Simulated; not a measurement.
# F6CdPd, r2SCAN: a self-consistent calculation at fixed positions

Program: an electronic-structure code (development build), plane waves with its own PAW datasets. The cell is strained, with displaced atoms. It was generated, and needn't be a real material.

## Input

Lengths are in Å, energies in eV and positions fractional. Keys for the starting density, mixing and convergence are left out.

```yaml
crystal:
  lattice:
    - [5.185162, -0.083843, 0.101734]
    - [-2.665191, 4.520447, -0.138508]
    - [-2.520724, 1.439209, 4.803472]
  atoms:
    - { symbol: F, position: [0.22088, 0.058198, 0.747044] }
    - { symbol: F, position: [0.929411, 0.458649, 0.705227] }
    - { symbol: F, position: [0.562042, 0.737124, 0.755864] }
    - { symbol: F, position: [0.723385, 0.930452, 0.267337] }
    - { symbol: F, position: [0.042668, 0.604073, 0.215227] }
    - { symbol: F, position: [0.446048, 0.260726, 0.288362] }
    - { symbol: Cd, position: [0.561346, 0.543054, 0.526378] }
    - { symbol: Pd, position: [0.987069, 0.015941, 0.958947] }
kpoints:
  mp_grid: { grid: [4, 4, 4], shift: [0.5, 0.5, 0.0] }
magnetization:
  spin_polarized: false
scf:
  occupations: { method: fermi_dirac }
  lower_state_search: "off"
hamiltonian:
  pseudopotentials: { kind: paw }
  xc: r2scan
basis:
  ecutwfc: 500
```

## Result

- Free energy: -20105.7470 eV per cell, -2513.2184 eV per atom (its zero depends on the PAW datasets)
- Energy extrapolated to zero smearing: -20105.7310 eV per cell
- Valence electrons: 80
- k-points at the start of the run: 32
- Spin: not polarised

Electrons near each atom are the smooth valence density's integral over a sphere (radii in Å: F 0.96, Cd 1.40, Pd 1.40). The spheres may overlap, only waves up to 11 Å⁻¹ are summed, and the values aren't ionic charges.

| Atom | Electrons |
|---|---|
| F 1 | 6.65 |
| F 2 | 6.70 |
| F 3 | 6.70 |
| F 4 | 6.68 |
| F 5 | 6.57 |
| F 6 | 6.61 |
| Cd 7 | 19.23 |
| Pd 8 | 16.87 |

Long-wave Fourier components of the smooth valence density, as its integral over the cell times exp(-iG·r), in electrons:

| h k l | d, Å | Re | Im |
|---|---|---|---|
| 0 0 1 | 4.878 | -4.81 | 6.46 |
| 0 1 0 | 4.325 | -1.99 | 5.50 |
| 1 -1 -1 | 4.277 | -1.36 | -2.79 |
| 1 0 0 | 4.251 | -0.86 | 8.47 |
| 1 -1 0 | 3.956 | 26.8 | -2.28 |
| 1 0 -1 | 3.763 | 25.0 | -8.30 |
| 0 1 1 | 3.754 | 24.4 | -2.55 |
| 0 1 -1 | 2.887 | 25.0 | -2.07 |
| 1 0 1 | 2.839 | 25.2 | -2.61 |
| 1 -1 -2 | 2.779 | 23.6 | -5.19 |
| 1 -2 -1 | 2.621 | 3.27 | 1.09 |
| 2 -1 -1 | 2.590 | 10.0 | -5.86 |
| 1 1 0 | 2.551 | 6.18 | -7.51 |
| 1 -1 1 | 2.522 | -3.58 | 9.45 |

This state isn't known to be the ground state.
